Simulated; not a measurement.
# CdCrF6, r2SCAN +U: a self-consistent calculation at fixed positions

Program: an electronic-structure code (development build), plane waves with its own PAW datasets. The cell is a slab in vacuum. It was generated, and needn't be a real material.

## Input

Lengths are in Å, energies in eV and positions fractional. Keys for the starting density, mixing and convergence are left out.

```yaml
crystal:
  lattice:
    - [5.176077, 0.0, 0.0]
    - [2.629056, 4.654809, 0.0]
    - [0.0, 0.0, 13.136297]
  atoms:
    - { symbol: Cd, position: [0.184643, 0.237183, 0.309252] }
    - { symbol: Cr, position: [0.843198, 0.890454, 0.131898] }
    - { symbol: F, position: [0.159505, 0.581988, 0.052263] }
    - { symbol: F, position: [0.859969, 0.210204, 0.05365] }
    - { symbol: F, position: [0.562329, 0.88599, 0.04987] }
    - { symbol: F, position: [0.590197, 0.186719, 0.210867] }
    - { symbol: F, position: [0.873654, 0.566853, 0.209032] }
    - { symbol: F, position: [0.136074, 0.880381, 0.213776] }
kpoints:
  mp_grid: { grid: [4, 4, 1], shift: [0.0, 0.0, 0.0] }
magnetization:
  spin_polarized: true
scf:
  occupations: { method: fermi_dirac }
hamiltonian:
  pseudopotentials: { kind: paw }
  xc: r2scan
  hubbard: { projectors: atomic, sites: [{ species: Cr, l: d, u_eff: 6.54 }] }
basis:
  ecutwfc: 500
```

## Result

- Free energy: -16501.8317 eV per cell, -2062.7290 eV per atom (its zero depends on the PAW datasets)
- Energy extrapolated to zero smearing: -16501.7485 eV per cell
- Valence electrons: 76
- k-points at the start of the run: 10
- Spin: collinear
- Total spin moment of the cell: about 2.0 μB

Electrons near each atom are the smooth valence density's integral over a sphere (radii in Å: Cd 1.40, Cr 1.40, F 0.96). The spheres may overlap, only waves up to 11 Å⁻¹ are summed, and the values aren't ionic charges. The spin moments are the program's own, from other spheres that don't overlap.

| Atom | Electrons | Spin moment, μB |
|---|---|---|
| Cd 1 | 18.36 | 0.03 |
| Cr 2 | 14.40 | 2.19 |
| F 3 | 6.57 | -0.35 |
| F 4 | 6.54 | -0.39 |
| F 5 | 6.64 | -0.24 |
| F 6 | 6.74 | -0.04 |
| F 7 | 6.72 | -0.01 |
| F 8 | 6.74 | -0.03 |

Eigenvalues of the Hubbard occupation matrices (spin up; spin down):

- Cr 2 3d: 0.43 0.50 0.84 0.95 0.97; 0.12 0.13 0.16 0.31 0.38

Long-wave Fourier components of the smooth valence density, as its integral over the cell times exp(-iG·r), in electrons:

| h k l | d, Å | Re | Im |
|---|---|---|---|
| 0 0 1 | 13.136 | 27.2 | -54.8 |
| 0 0 2 | 6.568 | -16.2 | -21.9 |
| 0 1 0 | 4.655 | 12.0 | -6.97 |
| 1 1 0 | 4.541 | -14.5 | 8.20 |
| 1 0 0 | 4.507 | 17.4 | -0.56 |
| 0 1 1 | 4.388 | -2.29 | 2.92 |
| 0 1 -1 | 4.388 | 14.6 | 20.7 |
| 0 0 3 | 4.379 | 3.68 | -0.89 |
| 1 1 1 | 4.292 | 8.53 | 24.7 |
| 1 1 -1 | 4.292 | -0.68 | -0.24 |
| 1 0 1 | 4.263 | 0.57 | -0.01 |
| 1 0 -1 | 4.263 | 7.20 | 28.1 |
| 0 1 2 | 3.798 | 15.6 | 2.82 |
| 0 1 -2 | 3.798 | -19.8 | 18.3 |

This state isn't known to be the ground state.
